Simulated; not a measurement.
# Sn2, PBE: a self-consistent calculation at fixed positions

Program: an electronic-structure code (development build), plane waves with its own PAW datasets. The system is an isolated atom, molecule or cluster in a periodic box.

## Input

Lengths are in Å, energies in eV and positions fractional. Keys for the starting density, mixing and convergence are left out.

```yaml
crystal:
  lattice:
    - [14.792652, 0.0, 0.0]
    - [0.0, 10.908822, 0.0]
    - [0.0, 0.0, 12.647352]
  atoms:
    - { symbol: Sn, position: [0.811195, 0.632205, 0.826089] }
    - { symbol: Sn, position: [0.596246, 0.524364, 0.716045] }
kpoints:
  mp_grid: { grid: [1, 1, 1], shift: [0.0, 0.0, 0.0] }
magnetization:
  spin_polarized: false
scf:
  occupations: { method: methfessel_paxton, width: 0.0102 }
  lower_state_search: "off"
hamiltonian:
  pseudopotentials: { kind: paw }
  xc: pbe
basis:
  ecutwfc: 420
```

## Result

- Free energy: -12043.1536 eV per cell, -6021.5768 eV per atom (its zero depends on the PAW datasets)
- Energy extrapolated to zero smearing: -12043.1521 eV per cell
- Valence electrons: 28
- k-points at the start of the run: 1
- Spin: not polarised

Electrons near each atom are the smooth valence density's integral over a sphere (radii in Å: Sn 1.40). The spheres may overlap, only waves up to 11 Å⁻¹ are summed, and the values aren't ionic charges.

| Atom | Electrons |
|---|---|
| Sn 1 | 11.94 |
| Sn 2 | 11.94 |

Long-wave Fourier components of the smooth valence density, as its integral over the cell times exp(-iG·r), in electrons:

| h k l | d, Å | Re | Im |
|---|---|---|---|
| 1 0 0 | 14.793 | -6.08 | 20.3 |
| 0 0 1 | 12.647 | 3.34 | 25.1 |
| 0 1 0 | 10.909 | -22.1 | 11.8 |
| 1 0 1 | 9.613 | -13.5 | -2.16 |
| 1 0 -1 | 9.613 | 22.6 | 10.2 |
| 1 1 0 | 8.780 | -2.73 | -13.4 |
| 1 -1 0 | 8.780 | 17.2 | -17.3 |
| 0 1 1 | 8.261 | -11.6 | -16.1 |
| 0 1 -1 | 8.261 | 9.00 | 23.9 |
| 2 0 0 | 7.396 | -4.62 | -3.04 |
| 1 1 1 | 7.212 | 4.99 | -1.73 |
| 1 1 -1 | 7.212 | -19.5 | 1.34 |
| 1 -1 1 | 7.212 | 15.4 | 11.7 |
| 1 -1 -1 | 7.212 | -15.2 | -19.7 |

This state isn't known to be the ground state.
